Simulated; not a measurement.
# Lu2Si2O7, PBE: a self-consistent calculation at fixed positions

Program: an electronic-structure code (development build), plane waves with its own PAW datasets. The cell is a known structure type with other elements put in, then strained and with its atoms displaced. It was generated, and needn't be a real material.

## Input

Lengths are in Å, energies in eV and positions fractional. Keys for the starting density, mixing and convergence are left out.

```yaml
crystal:
  lattice:
    - [3.248066, 4.237803, -0.094105]
    - [3.378825, -4.337777, -0.003082]
    - [1.156107, 0.032562, -4.729356]
  atoms:
    - { symbol: Lu, position: [0.281271, 0.688855, 0.505055] }
    - { symbol: Lu, position: [0.719544, 0.313514, 0.50974] }
    - { symbol: Si, position: [0.212094, 0.214476, 0.041379] }
    - { symbol: Si, position: [0.755053, 0.777728, 0.952016] }
    - { symbol: O, position: [0.99727, 0.002364, 0.001454] }
    - { symbol: O, position: [0.410931, 0.391156, 0.762403] }
    - { symbol: O, position: [0.60552, 0.595015, 0.248479] }
    - { symbol: O, position: [0.390986, 0.108814, 0.272213] }
    - { symbol: O, position: [0.919864, 0.596938, 0.718749] }
    - { symbol: O, position: [0.609134, 0.922701, 0.732697] }
    - { symbol: O, position: [0.127606, 0.404868, 0.291374] }
kpoints:
  mp_grid: { grid: [4, 4, 4], shift: [0.5, 0.5, 0.5] }
magnetization:
  spin_polarized: false
scf:
  occupations: { method: fermi_dirac, width: 0.1453 }
  lower_state_search: "off"
hamiltonian:
  pseudopotentials: { kind: paw }
  xc: pbe
basis:
  ecutwfc: 420
```

## Result

- Free energy: -34722.8154 eV per cell, -3156.6196 eV per atom (its zero depends on the PAW datasets)
- Energy extrapolated to zero smearing: -34722.8154 eV per cell
- Valence electrons: 100
- k-points at the start of the run: 32
- Spin: not polarised

Electrons near each atom are the smooth valence density's integral over a sphere (radii in Å: Lu 1.40, Si 1.40, O 0.95). The spheres may overlap, only waves up to 11 Å⁻¹ are summed, and the values aren't ionic charges.

| Atom | Electrons |
|---|---|
| Lu 1 | 23.43 |
| Lu 2 | 23.34 |
| Si 3 | 7.25 |
| Si 4 | 6.53 |
| O 5 | 6.09 |
| O 6 | 5.95 |
| O 7 | 5.93 |
| O 8 | 5.77 |
| O 9 | 5.86 |
| O 10 | 5.84 |
| O 11 | 5.83 |

Long-wave Fourier components of the smooth valence density, as the integral over the cell of the density times exp(-iG·r), in electrons:

| h k l | d, Å | Re | Im |
|---|---|---|---|
| 0 1 0 | 5.221 | -18.8 | -1.23 |
| 1 0 0 | 5.051 | -11.1 | -0.72 |
| 0 0 1 | 4.711 | -35.6 | 1.97 |
| 1 -1 0 | 4.286 | -20.5 | -0.60 |
| 0 1 1 | 3.889 | 15.6 | -0.03 |
| 1 0 1 | 3.878 | 3.70 | 0.71 |
| 1 1 0 | 3.206 | 21.8 | 1.76 |
| 0 1 -1 | 3.205 | 24.1 | -0.18 |
| 1 -1 1 | 3.205 | 38.1 | -3.41 |
| 1 -1 -1 | 3.136 | 37.1 | 3.70 |
| 1 0 -1 | 3.131 | 17.6 | 0.26 |
| 1 1 1 | 3.029 | -37.0 | 1.55 |
| 1 -2 0 | 2.644 | 24.5 | 2.26 |
| 0 2 0 | 2.611 | -10.8 | -0.34 |

This state isn't known to be the ground state.
